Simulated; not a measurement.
# F11NaZr2Ag, r2SCAN: a self-consistent calculation at fixed positions

Program: an electronic-structure code (development build), plane waves with its own PAW datasets. The cell is a slab in vacuum. It was generated, and needn't be a real material.

## Input

Lengths are in Å, energies in eV and positions fractional. Keys for the starting density, mixing and convergence are left out.

```yaml
crystal:
  lattice:
    - [5.7062, 0.0, 0.0]
    - [1.274296, 7.958043, 0.0]
    - [0.0, 0.0, 14.891373]
  atoms:
    - { symbol: F, position: [0.875045, 0.66278, 0.316286] }
    - { symbol: F, position: [0.67173, 0.713803, 0.065006] }
    - { symbol: F, position: [0.976636, 0.307606, 0.298015] }
    - { symbol: F, position: [0.574484, 0.068893, 0.081176] }
    - { symbol: Na, position: [0.767456, 0.193446, 0.189728] }
    - { symbol: F, position: [0.271246, 0.686081, 0.189264] }
    - { symbol: F, position: [0.01245, 0.469609, 0.158714] }
    - { symbol: F, position: [0.523581, 0.913306, 0.221562] }
    - { symbol: Zr, position: [0.156939, 0.50761, 0.284296] }
    - { symbol: Zr, position: [0.370589, 0.86079, 0.10002] }
    - { symbol: F, position: [0.435221, 0.345304, 0.242801] }
    - { symbol: F, position: [0.104341, 0.024071, 0.138277] }
    - { symbol: F, position: [0.209224, 0.733617, 0.015937] }
    - { symbol: F, position: [0.744285, 0.310556, 0.023542] }
    - { symbol: Ag, position: [0.973113, 0.526014, 0.022497] }
kpoints:
  mp_grid: { grid: [3, 3, 1], shift: [0.0, 0.5, 0.0] }
magnetization:
  spin_polarized: false
scf:
  occupations: { method: fermi_dirac, width: 0.0728 }
  lower_state_search: "off"
hamiltonian:
  pseudopotentials: { kind: paw }
  xc: r2scan
basis:
  ecutwfc: 500
```

## Result

- Free energy: -26401.5242 eV per cell, -1760.1016 eV per atom (its zero depends on the PAW datasets)
- Energy extrapolated to zero smearing: -26401.4715 eV per cell
- Valence electrons: 129
- k-points at the start of the run: 5
- Spin: not polarised

Electrons near each atom are the smooth valence density's integral over a sphere (radii in Å: F 0.96, Na 1.40, Zr 1.40, Ag 1.40). The spheres may overlap, only waves up to 11 Å⁻¹ are summed, and the values aren't ionic charges.

| Atom | Electrons |
|---|---|
| F 1 | 6.73 |
| F 2 | 6.77 |
| F 3 | 6.71 |
| F 4 | 6.65 |
| Na 5 | 8.30 |
| F 6 | 6.77 |
| F 7 | 6.74 |
| F 8 | 6.69 |
| Zr 9 | 10.15 |
| Zr 10 | 10.40 |
| F 11 | 6.74 |
| F 12 | 6.77 |
| F 13 | 6.77 |
| F 14 | 6.53 |
| Ag 15 | 17.76 |

Long-wave Fourier components of the smooth valence density, as the integral over the cell of the density times exp(-iG·r), in electrons:

| h k l | d, Å | Re | Im |
|---|---|---|---|
| 0 0 1 | 14.891 | 62.5 | -81.1 |
| 0 1 0 | 7.958 | -22.9 | 8.75 |
| 0 0 2 | 7.446 | -6.28 | -42.1 |
| 0 1 1 | 7.019 | -5.05 | 20.8 |
| 0 1 -1 | 7.019 | -5.31 | 0.78 |
| 1 0 0 | 5.634 | 17.8 | -1.05 |
| 0 1 2 | 5.437 | 3.54 | -0.89 |
| 0 1 -2 | 5.437 | -8.47 | 26.7 |
| 1 0 1 | 5.270 | -0.09 | -4.32 |
| 1 0 -1 | 5.270 | 9.93 | 9.57 |
| 1 1 0 | 4.985 | -16.8 | -3.29 |
| 0 0 3 | 4.964 | 13.6 | -5.27 |
| 1 1 1 | 4.727 | -2.23 | 1.07 |
| 1 1 -1 | 4.727 | -4.17 | -17.8 |

This state isn't known to be the ground state.
